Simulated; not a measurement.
# Se2AgCu, LDA +U: a self-consistent calculation at fixed positions

Program: an electronic-structure code (development build), plane waves with its own PAW datasets. The cell is a known structure type with other elements put in, then strained and with its atoms displaced. It was generated, and needn't be a real material.

## Input

Lengths are in Å, energies in eV and positions fractional. Keys for the starting density, mixing and convergence are left out.

```yaml
crystal:
  lattice:
    - [0.065077, 3.430192, -0.17613]
    - [3.674784, -1.644714, -0.009637]
    - [2.392878, 0.392281, -6.633662]
  atoms:
    - { symbol: Se, position: [0.115094, 0.244937, 0.322203] }
    - { symbol: Se, position: [0.855677, 0.70655, 0.695372] }
    - { symbol: Ag, position: [0.017699, 0.993165, 0.008279] }
    - { symbol: Cu, position: [0.451983, 0.976791, 0.512426] }
kpoints:
  mp_grid: { grid: [6, 5, 3], shift: [0.5, 0.0, 0.0] }
magnetization:
  spin_polarized: true
scf:
  occupations: { method: fermi_dirac }
hamiltonian:
  pseudopotentials: { kind: paw }
  xc: lda
  hubbard:
    projectors: all-electron-ortho-atomic
    sites: [{ species: Cu, l: d, u: 3.69, j: 0.88 }]
    double_counting: amf
basis:
  ecutwfc: 420
```

## Result

- Free energy: -24779.0590 eV per cell, -6194.7647 eV per atom (its zero depends on the PAW datasets)
- Energy extrapolated to zero smearing: -24779.0424 eV per cell
- Valence electrons: 70
- k-points at the start of the run: 45
- Spin: collinear, with every site's spin moment under 0.01 μB

Electrons near each atom are the smooth valence density's integral over a sphere (radii in Å: Se 1.40, Ag 1.40, Cu 1.40). The spheres may overlap, only waves up to 11 Å⁻¹ are summed, and the values aren't ionic charges.

| Atom | Electrons |
|---|---|
| Se 1 | 15.23 |
| Se 2 | 15.40 |
| Ag 3 | 17.86 |
| Cu 4 | 19.59 |

Eigenvalues of the Hubbard occupation matrices (spin up; spin down):

- Cu 4 3d: 0.85 0.98 0.99 0.99 0.99; 0.85 0.98 0.99 0.99 0.99

Long-wave Fourier components of the smooth valence density, as its integral over the cell times exp(-iG·r), in electrons:

| h k l | d, Å | Re | Im |
|---|---|---|---|
| 0 0 1 | 6.542 | -11.8 | 1.11 |
| 0 1 1 | 3.649 | -22.3 | -3.23 |
| 0 1 0 | 3.454 | 26.2 | 2.41 |
| 0 0 2 | 3.271 | 12.2 | -1.97 |
| 1 0 1 | 3.087 | 6.32 | 0.43 |
| 1 -1 0 | 3.062 | 12.2 | -5.10 |
| 1 0 0 | 3.060 | 13.7 | -4.41 |
| 0 1 2 | 2.974 | 44.0 | -0.21 |
| 1 -1 -1 | 2.849 | 5.82 | 2.18 |
| 1 -1 1 | 2.703 | 34.4 | -2.37 |
| 0 1 -1 | 2.680 | 17.0 | 2.02 |
| 1 0 2 | 2.584 | -1.61 | -4.38 |
| 1 0 -1 | 2.537 | 31.1 | 5.45 |
| 1 -1 -2 | 2.316 | -0.14 | -4.30 |

This state isn't known to be the ground state.
